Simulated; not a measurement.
# Pr2Ir4, PBE: a self-consistent calculation at fixed positions

Program: an electronic-structure code (development build), plane waves with its own PAW datasets. The cell is strained, with displaced atoms. It was generated, and needn't be a real material.

## Input

Lengths are in Å, energies in eV and positions fractional. Keys for the starting density, mixing and convergence are left out.

```yaml
crystal:
  lattice:
    - [-0.000597, 3.783071, 3.783973]
    - [3.787476, -0.000613, 3.783988]
    - [3.787799, 3.78341, -0.000936]
  atoms:
    - { symbol: Pr, position: [0.006272, 0.034479, 0.982994] }
    - { symbol: Pr, position: [0.263776, 0.277603, 0.254642] }
    - { symbol: Ir, position: [0.633463, 0.627331, 0.612965] }
    - { symbol: Ir, position: [0.141669, 0.627367, 0.620829] }
    - { symbol: Ir, position: [0.619552, 0.607175, 0.136907] }
    - { symbol: Ir, position: [0.607977, 0.106816, 0.65924] }
kpoints:
  mp_grid: { grid: [4, 4, 4], shift: [0.0, 0.0, 0.0] }
magnetization:
  spin_polarized: false
scf:
  occupations: { method: fermi_dirac }
  lower_state_search: "off"
hamiltonian:
  pseudopotentials: { kind: paw }
  xc: pbe
basis:
  ecutwfc: 420
```

## Result

- Free energy: -61614.0033 eV per cell, -10269.0005 eV per atom (its zero depends on the PAW datasets)
- Energy extrapolated to zero smearing: -61613.6854 eV per cell
- Valence electrons: 94
- k-points at the start of the run: 36
- Spin: not polarised

Electrons near each atom are the smooth valence density's integral over a sphere (radii in Å: Pr 1.40, Ir 1.40). The spheres may overlap, only waves up to 11 Å⁻¹ are summed, and the values aren't ionic charges.

| Atom | Electrons |
|---|---|
| Pr 1 | 10.60 |
| Pr 2 | 10.61 |
| Ir 3 | 16.15 |
| Ir 4 | 16.16 |
| Ir 5 | 16.18 |
| Ir 6 | 16.16 |

Long-wave Fourier components of the smooth valence density, as the integral over the cell of the density times exp(-iG·r), in electrons:

| h k l | d, Å | Re | Im |
|---|---|---|---|
| 0 0 1 | 4.372 | -9.75 | 11.1 |
| 0 1 0 | 4.371 | -11.4 | 8.58 |
| 1 0 0 | 4.371 | -12.5 | 7.91 |
| 1 1 1 | 4.370 | -7.81 | -11.4 |
| 0 1 1 | 3.788 | 1.75 | 0.64 |
| 1 1 0 | 3.784 | -0.27 | -0.20 |
| 1 0 1 | 3.784 | 0.43 | 1.40 |
| 1 0 -1 | 2.678 | 8.65 | 0.89 |
| 1 -1 0 | 2.677 | 9.03 | 1.07 |
| 1 2 1 | 2.677 | 8.18 | -4.11 |
| 1 1 2 | 2.677 | 8.70 | -4.79 |
| 0 1 -1 | 2.676 | 9.42 | -7.84 |
| 2 1 1 | 2.675 | 8.77 | 1.48 |
| 0 1 2 | 2.284 | 12.2 | 15.8 |

This state isn't known to be the ground state. Spin polarisation was switched off, and a magnetic state may lie much lower.
